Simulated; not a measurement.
# Lu3Bi6O12Br2Cl, a composed functional: a self-consistent calculation at fixed positions

Program: an electronic-structure code (development build), plane waves with its own PAW datasets. The cell is a stack of two films. It was generated, and needn't be a real material.

## Input

Lengths are in Å, energies in eV and positions fractional. Keys for the starting density, mixing and convergence are left out.

```yaml
crystal:
  lattice:
    - [3.974257, -0.035291, 0.008734]
    - [-0.082775, 8.943023, 0.066343]
    - [0.028797, 0.093259, 12.749964]
  atoms:
    - { symbol: Lu, position: [0.010344, 0.773684, 0.07112] }
    - { symbol: Lu, position: [0.959327, 0.775888, 0.390441] }
    - { symbol: Bi, position: [0.512396, 0.50905, 0.23268] }
    - { symbol: Bi, position: [0.479943, 0.510405, 0.539172] }
    - { symbol: Bi, position: [0.499019, 0.047166, 0.232184] }
    - { symbol: Bi, position: [0.537723, 0.038865, 0.528617] }
    - { symbol: O, position: [0.999422, 0.659529, 0.22062] }
    - { symbol: O, position: [0.981848, 0.63987, 0.526102] }
    - { symbol: O, position: [0.496848, 0.626413, 0.077764] }
    - { symbol: O, position: [0.497656, 0.633199, 0.378791] }
    - { symbol: O, position: [0.000896, 0.930466, 0.227854] }
    - { symbol: O, position: [0.003721, 0.929121, 0.543092] }
    - { symbol: O, position: [0.49923, 0.928311, 0.083211] }
    - { symbol: O, position: [0.520474, 0.917117, 0.395254] }
    - { symbol: Br, position: [0.026229, 0.278744, 0.080522] }
    - { symbol: Br, position: [0.995499, 0.264561, 0.382965] }
    - { symbol: Cl, position: [0.550169, 0.776039, 0.880979] }
    - { symbol: Lu, position: [0.628823, 0.319034, 0.879048] }
    - { symbol: O, position: [0.636103, 0.152563, 0.734554] }
    - { symbol: O, position: [0.104288, 0.142372, 0.865087] }
    - { symbol: O, position: [0.568218, 0.445952, 0.744385] }
    - { symbol: O, position: [0.113012, 0.449856, 0.881553] }
    - { symbol: Bi, position: [0.115322, 0.008102, 0.737825] }
    - { symbol: Bi, position: [0.073896, 0.582681, 0.722173] }
kpoints:
  mp_grid: { grid: [5, 2, 2], shift: [0.5, 0.5, 0.0] }
magnetization:
  spin_polarized: false
scf:
  occupations: { method: fermi_dirac, width: 0.0465 }
  lower_state_search: "off"
hamiltonian:
  pseudopotentials: { kind: paw }
  xc: { exchange: { rpbe: 0.36, slater: 0.64 }, correlation: lyp }
basis:
  ecutwfc: 420
```

## Result

- Free energy: -129436.7956 eV per cell, -5393.1998 eV per atom (its zero depends on the PAW datasets)
- Energy extrapolated to zero smearing: -129436.7550 eV per cell
- Valence electrons: 258
- k-points at the start of the run: 10
- Spin: not polarised

Electrons near each atom are the smooth valence density's integral over a sphere (radii in Å: Lu 1.40, Bi 1.40, O 0.95, Br 1.40, Cl 1.28). The spheres may overlap, only waves up to 11 Å⁻¹ are summed, and the values aren't ionic charges.

| Atom | Electrons |
|---|---|
| Lu 1 | 22.81 |
| Lu 2 | 23.08 |
| Bi 3 | 12.69 |
| Bi 4 | 12.71 |
| Bi 5 | 12.73 |
| Bi 6 | 12.89 |
| O 7 | 5.62 |
| O 8 | 5.64 |
| O 9 | 5.54 |
| O 10 | 5.66 |
| O 11 | 5.62 |
| O 12 | 5.63 |
| O 13 | 5.53 |
| O 14 | 5.73 |
| Br 15 | 6.01 |
| Br 16 | 6.01 |
| Cl 17 | 6.11 |
| Lu 18 | 22.91 |
| O 19 | 5.50 |
| O 20 | 5.57 |
| O 21 | 5.60 |
| O 22 | 5.53 |
| Bi 23 | 12.80 |
| Bi 24 | 12.66 |

Long-wave Fourier components of the smooth valence density, as its integral over the cell times exp(-iG·r), in electrons:

| h k l | d, Å | Re | Im |
|---|---|---|---|
| 0 0 1 | 12.749 | -2.30 | -8.73 |
| 0 1 0 | 8.941 | -0.38 | 34.7 |
| 0 1 1 | 7.372 | 35.4 | -29.4 |
| 0 1 -1 | 7.270 | -52.8 | -3.43 |
| 0 0 2 | 6.374 | -6.51 | 14.8 |
| 0 1 2 | 5.227 | 21.6 | 12.3 |
| 0 1 -2 | 5.154 | -17.6 | 27.4 |
| 0 2 0 | 4.471 | 4.04 | 0.82 |
| 0 0 3 | 4.250 | -27.6 | -20.4 |
| 0 2 1 | 4.238 | -31.3 | 34.7 |
| 0 2 -1 | 4.199 | -34.4 | 4.28 |
| 1 0 0 | 3.974 | 5.91 | 9.92 |
| 0 1 3 | 3.860 | 47.5 | 9.46 |
| 0 1 -3 | 3.816 | -41.3 | 35.8 |

This state isn't known to be the ground state.
